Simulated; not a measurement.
# Mg2W2N4, PBE: a self-consistent calculation at fixed positions

Program: an electronic-structure code (development build), plane waves with its own PAW datasets. The cell is a known structure type with other elements put in, at an estimated volume. It was generated, and needn't be a real material.

## Input

Lengths are in Å, energies in eV and positions fractional. Keys for the starting density, mixing and convergence are left out.

```yaml
crystal:
  lattice:
    - [2.912918, 0.0, 0.0]
    - [-1.456454, 2.522665, 0.0]
    - [0.0, 0.0, 10.557929]
  atoms:
    - { symbol: Mg, position: [0.0, 0.0, 0.0] }
    - { symbol: Mg, position: [0.0, 0.0, 0.5] }
    - { symbol: W, position: [0.33333, 0.66667, 0.75], spin: 1, spin_axis: [-0.18046, -0.68049, -0.71019] }
    - { symbol: W, position: [0.66666, 0.33333, 0.25], spin: 1, spin_axis: [-0.78061, 0.13526, 0.61021] }
    - { symbol: "N", position: [0.33333, 0.66667, 0.1384] }
    - { symbol: "N", position: [0.66666, 0.33333, 0.6384] }
    - { symbol: "N", position: [0.33333, 0.66667, 0.3616] }
    - { symbol: "N", position: [0.66667, 0.33334, 0.8616] }
kpoints:
  mp_grid: { grid: [7, 7, 2], shift: [0.0, 0.0, 0.5] }
magnetization:
  noncollinear: true
  spin_orbit: false
scf:
  occupations: { method: cold, width: 0.2989 }
hamiltonian:
  pseudopotentials: { kind: paw }
  xc: pbe
basis:
  ecutwfc: 420
```

## Result

- Free energy: -26159.4332 eV per cell, -3269.9291 eV per atom (its zero depends on the PAW datasets)
- Energy extrapolated to zero smearing: -26159.4322 eV per cell
- Valence electrons: 68
- k-points at the start of the run: 8
- Spin: spinor wavefunctions, with every site's spin moment under 0.01 μB

Electrons near each atom are the smooth valence density's integral over a sphere (radii in Å: Mg 1.40, W 1.40, N 1.02). The spheres may overlap, only waves up to 11 Å⁻¹ are summed, and the values aren't ionic charges.

| Atom | Electrons |
|---|---|
| Mg 1 | 9.49 |
| Mg 2 | 9.49 |
| W 3 | 13.37 |
| W 4 | 13.37 |
| N 5 | 5.18 |
| N 6 | 5.18 |
| N 7 | 5.18 |
| N 8 | 5.18 |

Long-wave Fourier components of the smooth valence density, as its integral over the cell times exp(-iG·r), in electrons:

| h k l | d, Å | Re | Im |
|---|---|---|---|
| 0 0 2 | 5.279 | -7.82 | 0.00 |
| 0 0 4 | 2.639 | 14.2 | 0.00 |
| 0 1 0 | 2.523 | 1.36 | 0.00 |
| 1 0 0 | 2.523 | 1.36 | 0.00 |
| 1 -1 0 | 2.523 | 1.36 | 0.00 |
| 0 1 1 | 2.454 | -2.24 | 0.00 |
| 0 1 -1 | 2.454 | 2.24 | 0.00 |
| 1 0 1 | 2.454 | 2.24 | 0.00 |
| 1 0 -1 | 2.454 | -2.24 | 0.00 |
| 1 -1 1 | 2.454 | -2.24 | 0.00 |
| 1 -1 -1 | 2.454 | 2.24 | 0.00 |
| 1 0 2 | 2.276 | 18.1 | 0.00 |
| 1 0 -2 | 2.276 | 18.1 | 0.00 |
| 0 1 2 | 2.276 | 18.1 | 0.00 |

This state isn't known to be the ground state.
